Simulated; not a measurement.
# Zn3V, PBE: a self-consistent calculation at fixed positions

Program: an electronic-structure code (development build), plane waves with its own PAW datasets. The cell is a crystal's, with a point defect. It was generated, and needn't be a real material.

## Input

Lengths are in Å, energies in eV and positions fractional. Keys for the starting density, mixing and convergence are left out.

```yaml
crystal:
  lattice:
    - [3.83273, 0.010291, 0.054266]
    - [0.010291, 3.724241, 0.103708]
    - [0.054266, 0.103708, 3.700861]
  atoms:
    - { symbol: Zn, position: [0.989271, 0.954729, 0.882564] }
    - { symbol: Zn, position: [0.014078, 0.498204, 0.480217] }
    - { symbol: Zn, position: [0.491696, 0.037253, 0.543296] }
    - { symbol: V, position: [0.421086, 0.427438, 0.029678] }
kpoints:
  mp_grid: { grid: [5, 5, 5], shift: [0.0, 0.0, 0.5] }
magnetization:
  spin_polarized: false
scf:
  occupations: { method: methfessel_paxton, width: 0.0197 }
  lower_state_search: "off"
hamiltonian:
  pseudopotentials: { kind: paw }
  xc: pbe
basis:
  ecutwfc: 420
```

## Result

- Free energy: -12867.5981 eV per cell, -3216.8995 eV per atom (its zero depends on the PAW datasets)
- Energy extrapolated to zero smearing: -12867.5980 eV per cell
- Valence electrons: 49
- k-points at the start of the run: 63
- Spin: not polarised

Electrons near each atom are the smooth valence density's integral over a sphere (radii in Å: Zn 1.40, V 1.40). The spheres may overlap, only waves up to 11 Å⁻¹ are summed, and the values aren't ionic charges.

| Atom | Electrons |
|---|---|
| Zn 1 | 11.85 |
| Zn 2 | 11.83 |
| Zn 3 | 11.91 |
| V 4 | 12.38 |

Long-wave Fourier components of the smooth valence density, as the integral over the cell of the density times exp(-iG·r), in electrons:

| h k l | d, Å | Re | Im |
|---|---|---|---|
| 1 0 0 | 3.832 | 0.88 | -5.37 |
| 0 1 0 | 3.720 | 0.14 | -3.90 |
| 0 0 1 | 3.695 | -1.96 | 5.87 |
| 1 0 1 | 2.699 | -2.00 | 1.34 |
| 0 1 1 | 2.698 | -2.33 | 9.64 |
| 1 1 0 | 2.675 | -3.84 | 11.0 |
| 1 -1 0 | 2.663 | -0.14 | -2.82 |
| 1 0 -1 | 2.623 | 0.10 | -5.43 |
| 0 1 -1 | 2.551 | 1.03 | -8.86 |
| 1 1 1 | 2.231 | 20.9 | 7.85 |
| 1 -1 -1 | 2.181 | 22.3 | -2.06 |
| 1 -1 1 | 2.140 | 25.2 | 2.70 |
| 1 1 -1 | 2.107 | 21.7 | 2.22 |
| 2 0 0 | 1.916 | 21.0 | 4.89 |

This state isn't known to be the ground state.
